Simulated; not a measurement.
# BaO3, PBE: a self-consistent calculation at fixed positions

Program: an electronic-structure code (development build), plane waves with its own PAW datasets. The cell is a crystal's, with a point defect. It was generated, and needn't be a real material.

## Input

Lengths are in Å, energies in eV and positions fractional. Keys for the starting density, mixing and convergence are left out.

```yaml
crystal:
  lattice:
    - [4.210617, 0.046521, -0.004967]
    - [0.046521, 4.355645, 0.002139]
    - [-0.004967, 0.002139, 4.344519]
  atoms:
    - { symbol: Ba, position: [0.966997, 0.989853, 0.998731] }
    - { symbol: O, position: [0.548411, 0.556253, 0.967903] }
    - { symbol: O, position: [0.992939, 0.455952, 0.504499] }
    - { symbol: O, position: [0.50335, 0.922554, 0.487408] }
kpoints:
  mp_grid: { grid: [4, 4, 4], shift: [0.5, 0.0, 0.0] }
magnetization:
  spin_polarized: false
scf:
  occupations: { method: fermi_dirac }
  lower_state_search: "off"
hamiltonian:
  pseudopotentials: { kind: paw }
  xc: pbe
basis:
  ecutwfc: 420
```

## Result

- Free energy: -7644.4837 eV per cell, -1911.1209 eV per atom (its zero depends on the PAW datasets)
- Energy extrapolated to zero smearing: -7644.3378 eV per cell
- Valence electrons: 28
- k-points at the start of the run: 32
- Spin: not polarised

Electrons near each atom are the smooth valence density's integral over a sphere (radii in Å: Ba 1.40, O 0.95). The spheres may overlap, only waves up to 11 Å⁻¹ are summed, and the values aren't ionic charges.

| Atom | Electrons |
|---|---|
| Ba 1 | 7.31 |
| O 2 | 5.23 |
| O 3 | 5.20 |
| O 4 | 5.21 |

Long-wave Fourier components of the smooth valence density, as its integral over the cell times exp(-iG·r), in electrons:

| h k l | d, Å | Re | Im |
|---|---|---|---|
| 0 1 0 | 4.355 | 0.33 | 3.19 |
| 0 0 1 | 4.345 | 0.34 | 0.83 |
| 1 0 0 | 4.210 | 0.45 | 3.02 |
| 0 1 1 | 3.077 | -0.24 | -0.33 |
| 0 1 -1 | 3.074 | -0.06 | 2.13 |
| 1 1 0 | 3.060 | -1.18 | -5.10 |
| 1 0 -1 | 3.027 | -0.43 | 2.08 |
| 1 0 1 | 3.020 | -0.94 | 1.39 |
| 1 -1 0 | 2.994 | -0.27 | 3.83 |
| 1 1 -1 | 2.503 | 11.6 | 0.41 |
| 1 1 1 | 2.501 | 12.3 | 1.94 |
| 1 -1 -1 | 2.468 | 12.6 | -3.03 |
| 1 -1 1 | 2.463 | 12.7 | -1.23 |
| 0 2 0 | 2.177 | 8.35 | 2.51 |

This state isn't known to be the ground state.
